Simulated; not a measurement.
# Ho2Si4Mn4, r2SCAN +U: a self-consistent calculation at fixed positions

Program: an electronic-structure code (development build), plane waves with its own PAW datasets. The cell matches entry 1538701 of the Crystallography Open Database, at 1.020 times its volume per atom.

## Input

Lengths are in Å, energies in eV and positions fractional. Keys for the starting density, mixing and convergence are left out.

```yaml
crystal:
  lattice:
    - [0.0, 3.93512722, 0.0]
    - [1.96756361, -1.96756361, 5.24683629]
    - [-3.93512722, 0.0, 10.49367258]
  atoms:
    - { symbol: Ho, position: [0.0, 0.0, 0.0], spin: 4.0 }
    - { symbol: Ho, position: [0.5, 0.0, 0.5], spin: 4.0 }
    - { symbol: Si, position: [0.186, 0.372, 0.186] }
    - { symbol: Si, position: [0.686, 0.372, 0.686] }
    - { symbol: Si, position: [0.314, 0.628, 0.314] }
    - { symbol: Si, position: [0.814, 0.628, 0.814] }
    - { symbol: Mn, position: [0.125, 0.25, 0.625], spin: 4.5 }
    - { symbol: Mn, position: [0.625, 0.25, 0.125], spin: 4.5 }
    - { symbol: Mn, position: [0.375, 0.75, 0.875], spin: 4.5 }
    - { symbol: Mn, position: [0.875, 0.75, 0.375], spin: 4.5 }
kpoints:
  mp_grid: { grid: [5, 5, 3], shift: [0.0, 0.5, 0.5] }
magnetization:
  spin_polarized: true
scf:
  occupations: { method: cold, width: 0.0274 }
hamiltonian:
  pseudopotentials: { kind: paw }
  xc: r2scan
  hubbard:
    projectors: all-electron-ortho-atomic
    sites:
      - { species: Ho, l: f, u_eff: 4.0 }
      - { species: Mn, l: d, u_eff: 3.85 }
basis:
  ecutwfc: 500
```

## Result

- Free energy: -40833.1544 eV per cell, -4083.3154 eV per atom (its zero depends on the PAW datasets)
- Energy extrapolated to zero smearing: -40833.1544 eV per cell
- Valence electrons: 118
- k-points at the start of the run: 38 (the crystal's symmetry wasn't imposed)
- Spin: collinear
- Total spin moment of the cell: about 24.0 μB

Electrons near each atom are the smooth valence density's integral over a sphere (radii in Å: Ho 1.40, Si 1.40, Mn 1.40). The spheres may overlap, only waves up to 11 Å⁻¹ are summed, and the values aren't ionic charges. The spin moments are the program's own, from other spheres that don't overlap.

| Atom | Electrons | Spin moment, μB |
|---|---|---|
| Ho 1 | 18.76 | 4.09 |
| Ho 2 | 18.76 | 4.09 |
| Si 3 | 3.85 | -0.15 |
| Si 4 | 3.85 | -0.15 |
| Si 5 | 3.85 | -0.15 |
| Si 6 | 3.85 | -0.15 |
| Mn 7 | 14.72 | 3.79 |
| Mn 8 | 14.72 | 3.79 |
| Mn 9 | 14.72 | 3.79 |
| Mn 10 | 14.72 | 3.79 |

Long-wave Fourier components of the smooth valence density, as its integral over the cell times exp(-iG·r), in electrons:

| h k l | d, Å | Re | Im |
|---|---|---|---|
| 0 1 2 | 5.247 | -17.5 | 0.00 |
| 0 0 2 | 3.685 | 25.5 | 0.00 |
| 0 1 0 | 3.685 | 25.5 | 0.00 |
| 1 0 1 | 3.685 | 25.5 | 0.00 |
| 1 -1 -1 | 3.685 | 25.5 | 0.00 |
| 1 0 -1 | 2.783 | -10.7 | 0.00 |
| 1 -1 1 | 2.783 | -10.7 | 0.00 |
| 0 2 4 | 2.623 | 58.9 | 0.00 |
| 0 1 4 | 2.614 | 26.2 | 0.00 |
| 0 2 2 | 2.614 | 26.2 | 0.00 |
| 1 1 3 | 2.614 | 26.2 | 0.00 |
| 1 -2 -3 | 2.614 | 26.2 | 0.00 |
| 1 0 3 | 2.458 | 58.7 | 0.00 |
| 1 1 1 | 2.458 | 58.7 | 0.00 |

This state isn't known to be the ground state. An open f shell has many self-consistent states, and a run often ends in a higher one.
